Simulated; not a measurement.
# As4S7Na4, a composed functional: a self-consistent calculation at fixed positions

Program: an electronic-structure code (development build), plane waves with its own PAW datasets. The cell is a crystal's, with a point defect. It was generated, and needn't be a real material. It carries a charge of +1 e.

## Input

Lengths are in Å, energies in eV and positions fractional. Keys for the starting density, mixing and convergence are left out.

```yaml
crystal:
  lattice:
    - [5.640458, 0.04639, 0.015748]
    - [0.089388, 11.160017, 0.135324]
    - [-0.261406, 0.064504, 5.625512]
  atoms:
    - { symbol: As, position: [0.468021, 0.142869, 0.783154] }
    - { symbol: As, position: [0.537475, 0.637402, 0.722702] }
    - { symbol: As, position: [0.542007, 0.858148, 0.222049] }
    - { symbol: As, position: [0.462706, 0.35865, 0.280451] }
    - { symbol: S, position: [0.522989, 0.16261, 0.367751] }
    - { symbol: S, position: [0.473317, 0.658162, 0.122623] }
    - { symbol: S, position: [0.476856, 0.839563, 0.625771] }
    - { symbol: S, position: [0.530676, 0.342175, 0.862742] }
    - { symbol: Na, position: [0.009098, 0.123032, 0.268273] }
    - { symbol: Na, position: [0.9842, 0.623236, 0.227319] }
    - { symbol: Na, position: [0.990975, 0.871944, 0.728046] }
    - { symbol: Na, position: [0.012506, 0.377691, 0.769096] }
    - { symbol: S, position: [0.08099, 0.375094, 0.279437] }
    - { symbol: S, position: [0.916278, 0.622985, 0.723953] }
    - { symbol: S, position: [0.091425, 0.12326, 0.775365] }
kpoints:
  mp_grid: { grid: [3, 2, 3], shift: [0.0, 0.5, 0.0] }
magnetization:
  spin_polarized: false
scf:
  occupations: { method: fermi_dirac }
  lower_state_search: "off"
hamiltonian:
  pseudopotentials: { kind: paw }
  xc: { exchange: r2scan, correlation: pbesol }
total_charge: 1
basis:
  ecutwfc: 500
```

## Result

- Free energy: -31817.1355 eV per cell, -2121.1424 eV per atom (its zero depends on the PAW datasets)
- Energy extrapolated to zero smearing: -31817.0651 eV per cell
- Valence electrons: 137
- k-points at the start of the run: 9
- Spin: not polarised

Electrons near each atom are the smooth valence density's integral over a sphere (radii in Å: As 1.40, S 1.32, Na 1.40). The spheres may overlap, only waves up to 11 Å⁻¹ are summed, and the values aren't ionic charges.

| Atom | Electrons |
|---|---|
| As 1 | 14.10 |
| As 2 | 14.13 |
| As 3 | 13.81 |
| As 4 | 14.11 |
| S 5 | 5.39 |
| S 6 | 5.32 |
| S 7 | 5.34 |
| S 8 | 5.34 |
| Na 9 | 8.23 |
| Na 10 | 8.24 |
| Na 11 | 8.19 |
| Na 12 | 8.28 |
| S 13 | 5.42 |
| S 14 | 5.44 |
| S 15 | 5.44 |

Long-wave Fourier components of the smooth valence density, as the integral over the cell of the density times exp(-iG·r), in electrons:

| h k l | d, Å | Re | Im |
|---|---|---|---|
| 0 1 0 | 11.156 | -4.94 | -4.26 |
| 1 0 0 | 5.635 | -25.0 | -1.49 |
| 0 0 1 | 5.625 | -0.61 | 4.94 |
| 0 2 0 | 5.578 | -17.6 | -4.85 |
| 0 1 1 | 5.072 | -4.94 | 1.99 |
| 1 1 0 | 5.065 | -15.9 | -3.90 |
| 1 -1 0 | 4.995 | 10.3 | 0.64 |
| 0 1 -1 | 4.975 | 1.36 | -2.76 |
| 1 0 -1 | 4.071 | 0.75 | -3.23 |
| 0 2 1 | 4.009 | 17.0 | -1.62 |
| 1 2 0 | 3.999 | 17.5 | -3.29 |
| 1 -2 0 | 3.930 | 13.3 | 2.89 |
| 0 2 -1 | 3.914 | -16.5 | -2.14 |
| 1 0 1 | 3.896 | -2.14 | 2.85 |

This state isn't known to be the ground state.
